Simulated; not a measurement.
# Ag3S6Sb3, LDA: a self-consistent calculation at fixed positions

Program: an electronic-structure code (development build), plane waves with its own PAW datasets. The cell is a crystal's, with a point defect. It was generated, and needn't be a real material.

## Input

Lengths are in Å, energies in eV and positions fractional. Keys for the starting density, mixing and convergence are left out.

```yaml
crystal:
  lattice:
    - [2.103163, 3.470053, -0.093711]
    - [-1.9431, 3.377641, -0.08755]
    - [-0.028854, -0.490085, 18.724801]
  atoms:
    - { symbol: Ag, position: [0.973544, 0.060547, 0.003816] }
    - { symbol: Ag, position: [0.317397, 0.2839, 0.664287] }
    - { symbol: S, position: [0.63663, 0.678094, 0.334452] }
    - { symbol: Sb, position: [0.037453, 0.957254, 0.511281] }
    - { symbol: Sb, position: [0.350124, 0.285858, 0.156341] }
    - { symbol: Sb, position: [0.659065, 0.676006, 0.837562] }
    - { symbol: S, position: [0.994867, 0.996729, 0.256065] }
    - { symbol: S, position: [0.019366, 0.973881, 0.741448] }
    - { symbol: S, position: [0.321421, 0.38059, 0.918781] }
    - { symbol: Ag, position: [0.649429, 0.653669, 0.074315] }
    - { symbol: S, position: [0.337676, 0.333401, 0.409662] }
    - { symbol: S, position: [0.696027, 0.653711, 0.599342] }
kpoints:
  mp_grid: { grid: [5, 5, 1], shift: [0.5, 0.0, 0.5] }
magnetization:
  spin_polarized: false
scf:
  occupations: { method: fermi_dirac }
  lower_state_search: "off"
hamiltonian:
  pseudopotentials: { kind: paw }
  xc: lda
basis:
  ecutwfc: 420
```

## Result

- Free energy: -46597.1206 eV per cell, -3883.0934 eV per atom (its zero depends on the PAW datasets)
- Energy extrapolated to zero smearing: -46597.0432 eV per cell
- Valence electrons: 138
- k-points at the start of the run: 13
- Spin: not polarised

Electrons near each atom are the smooth valence density's integral over a sphere (radii in Å: Ag 1.40, S 1.32, Sb 1.40). The spheres may overlap, only waves up to 11 Å⁻¹ are summed, and the values aren't ionic charges.

| Atom | Electrons |
|---|---|
| Ag 1 | 18.10 |
| Ag 2 | 18.08 |
| S 3 | 4.92 |
| Sb 4 | 12.82 |
| Sb 5 | 12.98 |
| Sb 6 | 12.84 |
| S 7 | 4.97 |
| S 8 | 5.16 |
| S 9 | 5.20 |
| Ag 10 | 18.27 |
| S 11 | 5.02 |
| S 12 | 5.26 |

Long-wave Fourier components of the smooth valence density, as the integral over the cell of the density times exp(-iG·r), in electrons:

| h k l | d, Å | Re | Im |
|---|---|---|---|
| 0 0 1 | 18.705 | 19.0 | 6.62 |
| 0 0 2 | 9.353 | 15.7 | -24.8 |
| 0 0 3 | 6.235 | 7.56 | -11.5 |
| 0 0 4 | 4.676 | -3.40 | -6.62 |
| 0 0 5 | 3.741 | -4.87 | -17.0 |
| 1 0 0 | 3.552 | -1.56 | -1.69 |
| 1 0 -1 | 3.508 | -7.65 | 16.2 |
| 1 0 1 | 3.472 | -1.22 | 17.8 |
| 1 1 0 | 3.418 | -3.01 | -7.72 |
| 0 1 0 | 3.412 | 4.07 | -4.42 |
| 1 1 -1 | 3.394 | 2.16 | -9.81 |
| 0 1 -1 | 3.371 | -5.38 | 6.07 |
| 1 0 -2 | 3.353 | 29.4 | 2.67 |
| 0 1 1 | 3.341 | -3.21 | 4.75 |

This state isn't known to be the ground state.
